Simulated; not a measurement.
# KAg2Hg4Sb, PBE: a self-consistent calculation at fixed positions

Program: an electronic-structure code (development build), plane waves with its own PAW datasets. The cell is a known structure type with other elements put in, at an estimated volume. It was generated, and needn't be a real material.

## Input

Lengths are in Å, energies in eV and positions fractional. Keys for the starting density, mixing and convergence are left out.

```yaml
crystal:
  lattice:
    - [-3.578144, 3.578144, 4.384603]
    - [3.578144, -3.578144, 4.384603]
    - [3.578144, 3.578144, -4.384603]
  atoms:
    - { symbol: K, position: [0.0, 0.0, 0.0] }
    - { symbol: Ag, position: [0.75, 0.25, 0.5] }
    - { symbol: Ag, position: [0.25, 0.75, 0.5] }
    - { symbol: Hg, position: [0.857, 0.459, 0.0] }
    - { symbol: Hg, position: [0.541, 0.541, 0.398] }
    - { symbol: Hg, position: [0.459, 0.857, 0.0] }
    - { symbol: Hg, position: [0.143, 0.143, 0.602] }
    - { symbol: Sb, position: [0.5, 0.5, 0.0] }
kpoints:
  mp_grid: { grid: [3, 3, 4], shift: [0.0, 0.0, 0.0] }
magnetization:
  spin_polarized: false
scf:
  occupations: { method: fermi_dirac }
  lower_state_search: "off"
hamiltonian:
  pseudopotentials: { kind: paw }
  xc: pbe
basis:
  ecutwfc: 420
```

## Result

- Free energy: -78453.2350 eV per cell, -9806.6544 eV per atom (its zero depends on the PAW datasets)
- Energy extrapolated to zero smearing: -78453.1668 eV per cell
- Valence electrons: 142
- k-points at the start of the run: 14
- Spin: not polarised

Electrons near each atom are the smooth valence density's integral over a sphere (radii in Å: K 1.40, Ag 1.40, Hg 1.40, Sb 1.40). The spheres may overlap, only waves up to 11 Å⁻¹ are summed, and the values aren't ionic charges.

| Atom | Electrons |
|---|---|
| K 1 | 7.84 |
| Ag 2 | 18.10 |
| Ag 3 | 18.10 |
| Hg 4 | 18.76 |
| Hg 5 | 18.75 |
| Hg 6 | 18.76 |
| Hg 7 | 18.75 |
| Sb 8 | 13.66 |

Long-wave Fourier components of the smooth valence density, as its integral over the cell times exp(-iG·r), in electrons:

| h k l | d, Å | Re | Im |
|---|---|---|---|
| 0 1 0 | 5.544 | -17.1 | 0.00 |
| 0 1 -1 | 5.544 | -17.1 | 0.00 |
| 1 0 0 | 5.544 | -17.1 | 0.00 |
| 1 0 -1 | 5.544 | -17.1 | 0.00 |
| 0 0 1 | 5.060 | -6.90 | 0.00 |
| 1 -1 0 | 5.060 | -6.91 | 0.00 |
| 1 1 -1 | 4.385 | -38.7 | -0.01 |
| 1 -1 1 | 3.578 | -1.40 | 0.00 |
| 1 -1 -1 | 3.578 | -1.40 | 0.00 |
| 0 2 -1 | 3.314 | 39.9 | 44.4 |
| 1 1 0 | 3.314 | 39.9 | -44.5 |
| 1 1 -2 | 3.314 | 39.9 | -44.5 |
| 2 0 -1 | 3.314 | 39.9 | 44.4 |
| 0 1 1 | 3.006 | 3.07 | 23.7 |

This state isn't known to be the ground state.
